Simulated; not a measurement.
# Hf2Ge4, PBE: a self-consistent calculation at fixed positions

Program: an electronic-structure code (development build), plane waves with its own PAW datasets. The cell matches entry 2310673 of the Crystallography Open Database, at 1.027 times its volume per atom.

## Input

Lengths are in Å, energies in eV and positions fractional. Keys for the starting density, mixing and convergence are left out.

```yaml
crystal:
  lattice:
    - [3.84987, 0.0, 0.0]
    - [1.924935, -7.569775, 0.0]
    - [0.0, 0.0, -3.813948]
  atoms:
    - { symbol: Hf, position: [0.106, 0.788, 0.75] }
    - { symbol: Hf, position: [0.894, 0.212, 0.25] }
    - { symbol: Ge, position: [0.75, 0.5, 0.75] }
    - { symbol: Ge, position: [0.25, 0.5, 0.25] }
    - { symbol: Ge, position: [0.441, 0.118, 0.75] }
    - { symbol: Ge, position: [0.559, 0.882, 0.25] }
kpoints:
  mp_grid: { grid: [5, 3, 5], shift: [0.5, 0.5, 0.5] }
magnetization:
  spin_polarized: false
scf:
  occupations: { method: fermi_dirac }
  lower_state_search: "off"
hamiltonian:
  pseudopotentials: { kind: paw }
  xc: pbe
basis:
  ecutwfc: 420
```

## Result

- Free energy: -48625.4726 eV per cell, -8104.2454 eV per atom (its zero depends on the PAW datasets)
- Energy extrapolated to zero smearing: -48625.4434 eV per cell
- Valence electrons: 108
- k-points at the start of the run: 24
- Spin: not polarised

Electrons near each atom are the smooth valence density's integral over a sphere (radii in Å: Hf 1.40, Ge 1.40). The spheres may overlap, only waves up to 11 Å⁻¹ are summed, and the values aren't ionic charges.

| Atom | Electrons |
|---|---|
| Hf 1 | 23.96 |
| Hf 2 | 23.96 |
| Ge 3 | 13.07 |
| Ge 4 | 13.07 |
| Ge 5 | 13.14 |
| Ge 6 | 13.14 |

Long-wave Fourier components of the smooth valence density, as its integral over the cell times exp(-iG·r), in electrons:

| h k l | d, Å | Re | Im |
|---|---|---|---|
| 0 1 0 | 7.570 | 4.52 | 0.00 |
| 0 2 0 | 3.785 | -11.6 | 0.00 |
| 1 0 0 | 3.731 | 10.8 | 0.00 |
| 1 1 0 | 3.731 | 10.8 | 0.00 |
| 0 1 1 | 3.406 | -22.4 | 0.00 |
| 0 1 -1 | 3.406 | 22.4 | 0.00 |
| 1 2 0 | 3.061 | -23.2 | 0.00 |
| 1 -1 0 | 3.061 | -23.2 | 0.00 |
| 0 2 1 | 2.687 | 3.40 | 0.00 |
| 0 2 -1 | 2.687 | -3.40 | 0.00 |
| 1 0 1 | 2.667 | 8.18 | 0.00 |
| 1 0 -1 | 2.667 | -8.18 | 0.00 |
| 1 1 1 | 2.667 | -8.19 | 0.00 |
| 1 1 -1 | 2.667 | 8.19 | 0.00 |

This state isn't known to be the ground state.
